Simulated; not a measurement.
# In2Br2O2, HSE06: a self-consistent calculation at fixed positions

Program: an electronic-structure code (development build), plane waves with its own PAW datasets. The cell is a known structure type with other elements put in, then strained and with its atoms displaced. It was generated, and needn't be a real material.

## Input

Lengths are in Å, energies in eV and positions fractional. Keys for the starting density, mixing and convergence are left out.

```yaml
crystal:
  lattice:
    - [3.815526, -0.056863, 0.009056]
    - [-0.056863, 3.773777, -0.034216]
    - [0.017127, -0.064715, 6.990631]
  atoms:
    - { symbol: In, position: [0.219563, 0.256168, 0.338817] }
    - { symbol: In, position: [0.71596, 0.756633, 0.664233] }
    - { symbol: Br, position: [0.733757, 0.724982, 0.144017] }
    - { symbol: Br, position: [0.205063, 0.237381, 0.839503] }
    - { symbol: O, position: [0.753814, 0.222464, 0.506498] }
    - { symbol: O, position: [0.232994, 0.722708, 0.512631] }
kpoints:
  mp_grid: { grid: [3, 3, 2], shift: [0, 0, 0] }
magnetization:
  spin_polarized: false
scf:
  occupations: { method: cold, width: 0.0808 }
hamiltonian:
  pseudopotentials: { kind: paw }
  xc: hse06
basis:
  ecutwfc: 420
```

## Result

The hybrid ran on the mesh above. Its free energy and density were then corrected to a 5×5×3 mesh, by adding the change that a PBE run showed between the two meshes.

- Free energy: -17908.0940 eV per cell, -2984.6823 eV per atom (its zero depends on the PAW datasets)
- Valence electrons: 52
- k-points at the start of the run: 10
- Spin: not polarised

Electrons near each atom are the smooth valence density's integral over a sphere (radii in Å: In 1.40, Br 1.40, O 0.95). The spheres may overlap, only waves up to 11 Å⁻¹ are summed, and the values aren't ionic charges.

| Atom | Electrons |
|---|---|
| In 1 | 11.31 |
| In 2 | 11.41 |
| Br 3 | 6.11 |
| Br 4 | 6.15 |
| O 5 | 5.74 |
| O 6 | 5.74 |

Long-wave Fourier components of the smooth valence density, as the integral over the cell of the density times exp(-iG·r), in electrons:

| h k l | d, Å | Re | Im |
|---|---|---|---|
| 0 0 1 | 6.990 | -16.6 | 1.18 |
| 1 0 0 | 3.814 | 1.19 | 0.12 |
| 0 1 0 | 3.772 | -0.27 | -0.05 |
| 0 0 2 | 3.495 | -0.15 | -1.28 |
| 1 0 1 | 3.354 | -8.14 | -1.19 |
| 0 1 -1 | 3.345 | 8.24 | -0.80 |
| 1 0 -1 | 3.342 | 7.62 | 2.09 |
| 0 1 1 | 3.295 | -8.62 | 1.57 |
| 1 -1 0 | 2.723 | 9.47 | 4.77 |
| 1 1 0 | 2.643 | -9.18 | -1.71 |
| 0 1 -2 | 2.587 | -15.9 | 0.05 |
| 1 0 2 | 2.582 | 15.3 | 3.19 |
| 1 0 -2 | 2.571 | -14.4 | -2.77 |
| 1 -1 1 | 2.551 | 3.08 | -2.89 |

This state isn't known to be the ground state.
